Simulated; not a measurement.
# Ni2Y4As4, PBE with spin-orbit coupling: a self-consistent calculation at fixed positions

Program: an electronic-structure code (development build), plane waves with its own PAW datasets. The cell is a known structure type with other elements put in, then strained and with its atoms displaced. It was generated, and needn't be a real material.

## Input

Lengths are in Å, energies in eV and positions fractional. Keys for the starting density, mixing and convergence are left out.

```yaml
crystal:
  lattice:
    - [4.259442, 0.124799, 0.002261]
    - [-2.021642, 3.664495, 0.089967]
    - [0.007607, 0.353947, 14.242816]
  atoms:
    - { symbol: Ni, position: [0.023098, 0.002661, 0.252552] }
    - { symbol: Ni, position: [0.014689, 0.992924, 0.758688] }
    - { symbol: "Y", position: [0.335194, 0.688487, 0.615735] }
    - { symbol: "Y", position: [0.681472, 0.366676, 0.101972] }
    - { symbol: "Y", position: [0.290282, 0.689711, 0.879161] }
    - { symbol: "Y", position: [0.636223, 0.326416, 0.383693] }
    - { symbol: As, position: [0.032053, 0.02576, 0.978547] }
    - { symbol: As, position: [0.030509, 0.023792, 0.493442] }
    - { symbol: As, position: [0.296571, 0.636863, 0.25814] }
    - { symbol: As, position: [0.666605, 0.32393, 0.743031] }
kpoints:
  mp_grid: { grid: [5, 5, 2], shift: [0.0, 0.0, 0.5] }
magnetization:
  noncollinear: true
  spin_orbit: true
scf:
  occupations: { method: fermi_dirac }
hamiltonian:
  pseudopotentials: { kind: paw_fr }
  xc: pbe
basis:
  ecutwfc: 420
```

## Result

- Free energy: -46513.7818 eV per cell, -4651.3782 eV per atom (its zero depends on the PAW datasets)
- Energy extrapolated to zero smearing: -46513.7299 eV per cell
- Valence electrons: 140
- k-points at the start of the run: 25
- Spin: spinor wavefunctions, with every site's spin moment under 0.01 μB

Electrons near each atom are the smooth valence density's integral over a sphere (radii in Å: Ni 1.38, Y 1.40, As 1.40). The spheres may overlap, only waves up to 11 Å⁻¹ are summed, and the values aren't ionic charges.

| Atom | Electrons |
|---|---|
| Ni 1 | 17.66 |
| Ni 2 | 17.68 |
| Y 3 | 8.79 |
| Y 4 | 8.71 |
| Y 5 | 8.98 |
| Y 6 | 8.86 |
| As 7 | 14.25 |
| As 8 | 14.18 |
| As 9 | 14.22 |
| As 10 | 14.24 |

Long-wave Fourier components of the smooth valence density, as its integral over the cell times exp(-iG·r), in electrons:

| h k l | d, Å | Re | Im |
|---|---|---|---|
| 0 0 1 | 14.230 | -0.47 | 2.28 |
| 0 0 2 | 7.115 | -29.1 | 7.88 |
| 0 0 3 | 4.743 | 2.06 | 2.29 |
| 1 0 0 | 3.789 | 31.5 | -10.3 |
| 0 1 0 | 3.719 | 27.9 | -3.21 |
| 1 0 1 | 3.684 | -3.43 | 0.46 |
| 0 1 1 | 3.642 | 3.26 | 4.90 |
| 1 0 -1 | 3.640 | 9.75 | 0.79 |
| 1 -1 0 | 3.603 | 25.9 | -7.71 |
| 0 0 4 | 3.558 | 48.0 | 0.36 |
| 0 1 -1 | 3.555 | -3.49 | -4.25 |
| 1 -1 -1 | 3.514 | -5.93 | 0.75 |
| 1 -1 1 | 3.473 | 5.82 | -3.46 |
| 1 0 2 | 3.378 | 3.80 | 7.22 |

This state isn't known to be the ground state.
